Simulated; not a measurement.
# Tm4N4, PBE: a self-consistent calculation at fixed positions

Program: an electronic-structure code (development build), plane waves with its own PAW datasets. The cell is strained, with displaced atoms. It was generated, and needn't be a real material.

## Input

Lengths are in Å, energies in eV and positions fractional. Keys for the starting density, mixing and convergence are left out.

```yaml
crystal:
  lattice:
    - [-2.330835, -0.059761, 2.367663]
    - [2.24445, -4.601084, 2.4008]
    - [2.361218, 4.59833, 2.278524]
  atoms:
    - { symbol: Tm, position: [0.000378, 0.988257, 0.992619] }
    - { symbol: Tm, position: [0.005601, 0.501317, 0.498607] }
    - { symbol: Tm, position: [0.503142, 0.999815, 0.50415] }
    - { symbol: Tm, position: [0.50645, 0.502289, 0.001181] }
    - { symbol: "N", position: [0.008711, 0.258315, 0.758228] }
    - { symbol: "N", position: [0.017307, 0.759116, 0.25222] }
    - { symbol: "N", position: [0.486879, 0.239678, 0.245708] }
    - { symbol: "N", position: [0.49656, 0.750047, 0.749027] }
kpoints:
  mp_grid: { grid: [5, 4, 4], shift: [0.0, 0.0, 0.5] }
magnetization:
  spin_polarized: false
scf:
  occupations: { method: fermi_dirac }
  lower_state_search: "off"
hamiltonian:
  pseudopotentials: { kind: paw }
  xc: pbe
basis:
  ecutwfc: 420
```

## Result

- Free energy: -53190.8753 eV per cell, -6648.8594 eV per atom (its zero depends on the PAW datasets)
- Energy extrapolated to zero smearing: -53190.3004 eV per cell
- Valence electrons: 112
- k-points at the start of the run: 40
- Spin: not polarised

Electrons near each atom are the smooth valence density's integral over a sphere (radii in Å: Tm 1.40, N 1.02). The spheres may overlap, only waves up to 11 Å⁻¹ are summed, and the values aren't ionic charges.

| Atom | Electrons |
|---|---|
| Tm 1 | 21.29 |
| Tm 2 | 21.23 |
| Tm 3 | 21.26 |
| Tm 4 | 21.25 |
| N 5 | 4.92 |
| N 6 | 4.94 |
| N 7 | 4.90 |
| N 8 | 4.97 |

Long-wave Fourier components of the smooth valence density, as its integral over the cell times exp(-iG·r), in electrons:

| h k l | d, Å | Re | Im |
|---|---|---|---|
| 0 1 0 | 5.344 | 0.28 | 1.95 |
| 0 0 1 | 5.342 | 0.26 | 1.12 |
| 0 1 -1 | 4.597 | 0.00 | 0.15 |
| 1 0 0 | 3.320 | -0.01 | -0.65 |
| 0 1 1 | 3.282 | -0.12 | 1.73 |
| 1 1 0 | 2.864 | -0.28 | 1.13 |
| 1 0 -1 | 2.830 | 0.45 | 0.53 |
| 1 0 1 | 2.810 | -0.34 | 1.07 |
| 1 -1 0 | 2.778 | -0.22 | -0.81 |
| 0 2 -1 | 2.778 | 0.14 | 1.19 |
| 0 1 -2 | 2.777 | -0.37 | 0.88 |
| 1 1 -1 | 2.739 | 46.6 | -0.77 |
| 0 2 0 | 2.672 | 45.9 | 1.81 |
| 0 0 2 | 2.671 | 45.9 | 0.84 |

This state isn't known to be the ground state.
